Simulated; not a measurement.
# Ta4Te4Se4Ga, PBE: a self-consistent calculation at fixed positions

Program: an electronic-structure code (development build), plane waves with its own PAW datasets. The cell is strained, with displaced atoms. It was generated, and needn't be a real material.

## Input

Lengths are in Å, energies in eV and positions fractional. Keys for the starting density, mixing and convergence are left out.

```yaml
crystal:
  lattice:
    - [-0.030734, 5.299683, 5.334493]
    - [5.164237, 0.002501, 5.301258]
    - [5.182303, 5.284513, -0.015565]
  atoms:
    - { symbol: Ta, position: [0.598705, 0.603483, 0.591461] }
    - { symbol: Ta, position: [0.221999, 0.592151, 0.59278] }
    - { symbol: Ta, position: [0.580108, 0.588288, 0.225349] }
    - { symbol: Ta, position: [0.593687, 0.225419, 0.601514] }
    - { symbol: Te, position: [0.878019, 0.857449, 0.853156] }
    - { symbol: Te, position: [0.419391, 0.854088, 0.850587] }
    - { symbol: Te, position: [0.880305, 0.842088, 0.418194] }
    - { symbol: Te, position: [0.872957, 0.424193, 0.848451] }
    - { symbol: Se, position: [0.374593, 0.358007, 0.358502] }
    - { symbol: Se, position: [0.902282, 0.36252, 0.373516] }
    - { symbol: Se, position: [0.362297, 0.364558, 0.908041] }
    - { symbol: Se, position: [0.35688, 0.887575, 0.367346] }
    - { symbol: Ga, position: [0.998766, 0.008091, 0.999706] }
kpoints:
  mp_grid: { grid: [3, 3, 3], shift: [0.5, 0.0, 0.0] }
magnetization:
  spin_polarized: false
scf:
  occupations: { method: fermi_dirac }
  lower_state_search: "off"
hamiltonian:
  pseudopotentials: { kind: paw }
  xc: pbe
basis:
  ecutwfc: 420
```

## Result

- Free energy: -93313.0112 eV per cell, -7177.9239 eV per atom (its zero depends on the PAW datasets)
- Energy extrapolated to zero smearing: -93312.9120 eV per cell
- Valence electrons: 193
- k-points at the start of the run: 14
- Spin: not polarised

Electrons near each atom are the smooth valence density's integral over a sphere (radii in Å: Ta 1.40, Te 1.40, Se 1.40, Ga 1.40). The spheres may overlap, only waves up to 11 Å⁻¹ are summed, and the values aren't ionic charges.

| Atom | Electrons |
|---|---|
| Ta 1 | 11.54 |
| Ta 2 | 11.70 |
| Ta 3 | 11.60 |
| Ta 4 | 11.54 |
| Te 5 | 14.31 |
| Te 6 | 14.34 |
| Te 7 | 14.32 |
| Te 8 | 14.33 |
| Se 9 | 15.32 |
| Se 10 | 15.30 |
| Se 11 | 15.31 |
| Se 12 | 15.48 |
| Ga 13 | 12.27 |

Long-wave Fourier components of the smooth valence density, as its integral over the cell times exp(-iG·r), in electrons:

| h k l | d, Å | Re | Im |
|---|---|---|---|
| 1 0 0 | 6.113 | -12.9 | 4.95 |
| 0 0 1 | 6.090 | -17.8 | 9.90 |
| 1 1 1 | 6.065 | -14.9 | -8.53 |
| 0 1 0 | 6.062 | -18.2 | 10.1 |
| 1 1 0 | 5.325 | 14.1 | -0.15 |
| 1 0 1 | 5.291 | 8.87 | 0.44 |
| 0 1 1 | 5.189 | 11.3 | -2.02 |
| 2 1 1 | 3.760 | 15.2 | 2.15 |
| 0 1 -1 | 3.747 | 18.3 | -3.03 |
| 1 0 -1 | 3.734 | 17.4 | -3.53 |
| 1 -1 0 | 3.709 | 16.8 | -2.34 |
| 1 1 2 | 3.700 | 16.3 | 1.00 |
| 1 2 1 | 3.699 | 16.9 | 1.40 |
| 2 1 0 | 3.214 | 13.2 | 5.11 |

This state isn't known to be the ground state.
